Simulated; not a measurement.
# C2OH6, r2SCAN: a self-consistent calculation at fixed positions

Program: an electronic-structure code (development build), plane waves with its own PAW datasets. The system is an isolated atom, molecule or cluster in a periodic box.

## Input

Lengths are in Å, energies in eV and positions fractional. Keys for the starting density, mixing and convergence are left out.

```yaml
crystal:
  lattice:
    - [13.478321, 0.0, 0.0]
    - [0.0, 13.314196, 0.0]
    - [0.0, 0.0, 13.636164]
  atoms:
    - { symbol: C, position: [0.545132533, 0.464871304, 0.442654116] }
    - { symbol: O, position: [0.467791988, 0.448444436, 0.507674846] }
    - { symbol: C, position: [0.451417258, 0.537492027, 0.557225301] }
    - { symbol: H, position: [0.606879419, 0.488173377, 0.475229044] }
    - { symbol: H, position: [0.519955335, 0.520625089, 0.388570092] }
    - { symbol: H, position: [0.553119368, 0.397966625, 0.402605987] }
    - { symbol: H, position: [0.518388498, 0.563816075, 0.596581353] }
    - { symbol: H, position: [0.430021205, 0.602033375, 0.510410134] }
    - { symbol: H, position: [0.393120581, 0.532558414, 0.611429908] }
kpoints:
  mp_grid: { grid: [1, 1, 1], shift: [0.0, 0.0, 0.0] }
magnetization:
  spin_polarized: false
scf:
  occupations: { method: fermi_dirac }
  lower_state_search: "off"
hamiltonian:
  pseudopotentials: { kind: paw }
  xc: r2scan
basis:
  ecutwfc: 500
```

## Result

- Free energy: -1167.2142 eV per cell, -129.6905 eV per atom (its zero depends on the PAW datasets)
- Energy extrapolated to zero smearing: -1167.2142 eV per cell
- Valence electrons: 20
- k-points at the start of the run: 1
- Spin: not polarised

Electrons near each atom are the smooth valence density's integral over a sphere (radii in Å: C 1.06, O 0.95, H 0.66). The spheres may overlap, only waves up to 11 Å⁻¹ are summed, and the values aren't ionic charges.

| Atom | Electrons |
|---|---|
| C 1 | 5.02 |
| O 2 | 6.06 |
| C 3 | 4.85 |
| H 4 | 1.02 |
| H 5 | 0.89 |
| H 6 | 0.94 |
| H 7 | 0.88 |
| H 8 | 0.87 |
| H 9 | 0.90 |

Long-wave Fourier components of the smooth valence density, as its integral over the cell times exp(-iG·r), in electrons:

| h k l | d, Å | Re | Im |
|---|---|---|---|
| 0 0 1 | 13.636 | -18.3 | 0.21 |
| 1 0 0 | 13.478 | -18.5 | -1.19 |
| 0 1 0 | 13.314 | -18.5 | -1.28 |
| 1 0 1 | 9.586 | 18.4 | 1.01 |
| 1 0 -1 | 9.586 | 15.4 | 1.26 |
| 0 1 1 | 9.526 | 15.8 | 1.08 |
| 0 1 -1 | 9.526 | 18.0 | 1.52 |
| 1 1 0 | 9.472 | 17.8 | 2.34 |
| 1 -1 0 | 9.472 | 16.5 | -0.20 |
| 1 1 1 | 7.779 | -16.6 | -2.20 |
| 1 1 -1 | 7.779 | -15.8 | -2.40 |
| 1 -1 1 | 7.779 | -17.6 | 0.44 |
| 1 -1 -1 | 7.779 | -12.7 | 0.10 |
| 0 0 2 | 6.818 | 13.8 | -0.40 |

This state isn't known to be the ground state.
